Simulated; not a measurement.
# Cd2C2O6, PBE: a self-consistent calculation at fixed positions

Program: an electronic-structure code (development build), plane waves with its own PAW datasets. The cell is a slab in vacuum. It was generated, and needn't be a real material.

## Input

Lengths are in Å, energies in eV and positions fractional. Keys for the starting density, mixing and convergence are left out.

```yaml
crystal:
  lattice:
    - [5.131008, 0.0, 0.0]
    - [2.598881, -4.244856, 0.0]
    - [0.0, 0.0, 17.471681]
  atoms:
    - { symbol: Cd, position: [0.869206, 0.885284, 0.113014] }
    - { symbol: Cd, position: [0.228445, 0.233853, 0.26492] }
    - { symbol: C, position: [0.197765, 0.21266, 0.039305] }
    - { symbol: C, position: [0.572511, 0.550418, 0.186755] }
    - { symbol: O, position: [0.951817, 0.491107, 0.044599] }
    - { symbol: O, position: [0.45695, 0.20732, 0.037328] }
    - { symbol: O, position: [0.21731, 0.94885, 0.038252] }
    - { symbol: O, position: [0.823381, 0.269082, 0.187065] }
    - { symbol: O, position: [0.279297, 0.55372, 0.185176] }
    - { symbol: O, position: [0.545918, 0.790771, 0.185172] }
kpoints:
  mp_grid: { grid: [4, 4, 1], shift: [0.5, 0.0, 0.0] }
magnetization:
  spin_polarized: false
scf:
  occupations: { method: fermi_dirac }
  lower_state_search: "off"
hamiltonian:
  pseudopotentials: { kind: paw }
  xc: pbe
basis:
  ecutwfc: 420
```

## Result

- Free energy: -20409.3322 eV per cell, -2040.9332 eV per atom (its zero depends on the PAW datasets)
- Energy extrapolated to zero smearing: -20409.2546 eV per cell
- Valence electrons: 84
- k-points at the start of the run: 8
- Spin: not polarised

Electrons near each atom are the smooth valence density's integral over a sphere (radii in Å: Cd 1.40, C 1.06, O 0.95). The spheres may overlap, only waves up to 11 Å⁻¹ are summed, and the values aren't ionic charges.

| Atom | Electrons |
|---|---|
| Cd 1 | 18.71 |
| Cd 2 | 18.53 |
| C 3 | 5.87 |
| C 4 | 5.97 |
| O 5 | 5.86 |
| O 6 | 5.80 |
| O 7 | 5.88 |
| O 8 | 5.88 |
| O 9 | 5.70 |
| O 10 | 6.19 |

Long-wave Fourier components of the smooth valence density, as the integral over the cell of the density times exp(-iG·r), in electrons:

| h k l | d, Å | Re | Im |
|---|---|---|---|
| 0 0 1 | 17.472 | 42.8 | -57.7 |
| 0 0 2 | 8.736 | -11.7 | -40.4 |
| 0 0 3 | 5.824 | -8.53 | -4.46 |
| 1 1 0 | 4.407 | -16.2 | 4.37 |
| 1 0 0 | 4.376 | 8.97 | -9.56 |
| 0 0 4 | 4.368 | 8.90 | -7.69 |
| 1 1 1 | 4.273 | -1.17 | 18.9 |
| 1 1 -1 | 4.273 | -4.26 | -3.85 |
| 1 0 1 | 4.245 | -0.52 | -0.51 |
| 1 0 -1 | 4.245 | 15.3 | 8.33 |
| 0 1 0 | 4.245 | 8.51 | -9.21 |
| 0 1 1 | 4.125 | -0.31 | 1.05 |
| 0 1 -1 | 4.125 | 16.1 | 7.76 |
| 1 1 2 | 3.934 | 15.8 | 2.34 |

This state isn't known to be the ground state.
